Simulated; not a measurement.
# ThTe, r2SCAN0: a self-consistent calculation at fixed positions

Program: an electronic-structure code (development build), plane waves with its own PAW datasets. The cell matches entry 1539714 of the Crystallography Open Database, at 0.980 times its volume per atom.

## Input

Lengths are in Å, energies in eV and positions fractional. Keys for the starting density, mixing and convergence are left out.

```yaml
crystal:
  lattice:
    - [3.811867, 0.0, 0.0]
    - [0.0, 3.811867, 0.0]
    - [0.0, 0.0, 3.811867]
  atoms:
    - { symbol: Th, position: [0.5, 0.5, 0.5] }
    - { symbol: Te, position: [0.0, 0.0, 0.0] }
kpoints:
  mp_grid: { grid: [3, 3, 3], shift: [0, 0, 0] }
magnetization:
  spin_polarized: false
scf:
  occupations: { method: fermi_dirac }
hamiltonian:
  pseudopotentials: { kind: paw }
  xc: r2scan0
basis:
  ecutwfc: 500
```

## Result

The hybrid ran on the mesh above. Its free energy and density were then corrected to a 5×5×5 mesh, by adding the change that an r2SCAN run showed between the two meshes.

- Free energy: -20238.5393 eV per cell, -10119.2696 eV per atom (its zero depends on the PAW datasets)
- Valence electrons: 28
- k-points at the start of the run: 4
- Spin: not polarised

Electrons near each atom are the smooth valence density's integral over a sphere (radii in Å: Th 1.40, Te 1.40). The spheres may overlap, only waves up to 11 Å⁻¹ are summed, and the values aren't ionic charges.

| Atom | Electrons |
|---|---|
| Th 1 | 8.49 |
| Te 2 | 14.32 |

Long-wave Fourier components of the smooth valence density, as its integral over the cell times exp(-iG·r), in electrons:

| h k l | d, Å | Re | Im |
|---|---|---|---|
| 0 0 1 | 3.812 | 5.63 | 0.00 |
| 0 1 0 | 3.812 | 5.63 | 0.00 |
| 1 0 0 | 3.812 | 5.63 | 0.00 |
| 0 1 1 | 2.695 | 11.4 | 0.00 |
| 0 1 -1 | 2.695 | 11.4 | 0.00 |
| 1 0 1 | 2.695 | 11.4 | 0.00 |
| 1 0 -1 | 2.695 | 11.4 | 0.00 |
| 1 1 0 | 2.695 | 11.4 | 0.00 |
| 1 -1 0 | 2.695 | 11.4 | 0.00 |
| 1 1 1 | 2.201 | 5.27 | 0.00 |
| 1 1 -1 | 2.201 | 5.27 | 0.00 |
| 1 -1 1 | 2.201 | 5.27 | 0.00 |
| 1 -1 -1 | 2.201 | 5.27 | 0.00 |
| 0 0 2 | 1.906 | 6.39 | 0.00 |

This state isn't known to be the ground state.
